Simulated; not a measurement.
# Ba2YO5Re, PBE: a self-consistent calculation at fixed positions

Program: an electronic-structure code (development build), plane waves with its own PAW datasets. The cell is a crystal's, with a point defect. It was generated, and needn't be a real material.

## Input

Lengths are in Å, energies in eV and positions fractional. Keys for the starting density, mixing and convergence are left out.

```yaml
crystal:
  lattice:
    - [0.000679, 4.165248, 4.158078]
    - [4.155965, 0.007726, 4.151031]
    - [4.174082, 4.176318, -0.010391]
  atoms:
    - { symbol: Ba, position: [0.234799, 0.267027, 0.214614] }
    - { symbol: Ba, position: [0.743411, 0.791038, 0.725912] }
    - { symbol: "Y", position: [0.513169, 0.481534, 0.534539] }
    - { symbol: O, position: [0.771926, 0.229417, 0.25701] }
    - { symbol: O, position: [0.248208, 0.773569, 0.225407] }
    - { symbol: O, position: [0.200952, 0.762918, 0.831959] }
    - { symbol: O, position: [0.751347, 0.285264, 0.772368] }
    - { symbol: O, position: [0.741565, 0.778485, 0.242775] }
    - { symbol: Re, position: [0.992535, 0.026495, 0.970781], spin: 2.0 }
kpoints:
  mp_grid: { grid: [4, 4, 4], shift: [0.5, 0.5, 0.0] }
magnetization:
  spin_polarized: true
scf:
  occupations: { method: fermi_dirac }
hamiltonian:
  pseudopotentials: { kind: paw }
  xc: pbe
basis:
  ecutwfc: 420
```

## Result

- Free energy: -29459.6224 eV per cell, -3273.2914 eV per atom (its zero depends on the PAW datasets)
- Energy extrapolated to zero smearing: -29459.5768 eV per cell
- Valence electrons: 76
- k-points at the start of the run: 32
- Spin: collinear
- Total spin moment of the cell: about 2.0 μB

Electrons near each atom are the smooth valence density's integral over a sphere (radii in Å: Ba 1.40, Y 1.40, O 0.95, Re 1.40). The spheres may overlap, only waves up to 11 Å⁻¹ are summed, and the values aren't ionic charges. The spin moments are the program's own, from other spheres that don't overlap.

| Atom | Electrons | Spin moment, μB |
|---|---|---|
| Ba 1 | 7.43 | 0.01 |
| Ba 2 | 7.41 | 0.01 |
| Y 3 | 9.26 | 0.02 |
| O 4 | 5.70 | 0.03 |
| O 5 | 5.63 | 0.06 |
| O 6 | 5.89 | 0.07 |
| O 7 | 5.86 | 0.05 |
| O 8 | 5.67 | 0.08 |
| Re 9 | 14.57 | 0.57 |

Long-wave Fourier components of the smooth valence density, as its integral over the cell times exp(-iG·r), in electrons:

| h k l | d, Å | Re | Im |
|---|---|---|---|
| 0 0 1 | 4.823 | 8.32 | -2.44 |
| 1 1 1 | 4.807 | 5.75 | 6.56 |
| 1 0 0 | 4.806 | 6.16 | 6.74 |
| 0 1 0 | 4.795 | 6.13 | 2.42 |
| 1 0 1 | 4.167 | 11.8 | -4.05 |
| 0 1 1 | 4.165 | 12.8 | -0.63 |
| 1 1 0 | 4.160 | 21.9 | -0.04 |
| 1 1 2 | 2.952 | 7.48 | 6.57 |
| 1 0 -1 | 2.949 | 16.3 | -4.26 |
| 0 1 -1 | 2.945 | 13.7 | 1.85 |
| 2 1 1 | 2.943 | 14.8 | 1.16 |
| 1 -1 0 | 2.939 | 6.50 | 1.16 |
| 1 2 1 | 2.937 | 14.5 | -2.62 |
| 0 1 2 | 2.517 | 0.28 | 0.53 |

This state isn't known to be the ground state.
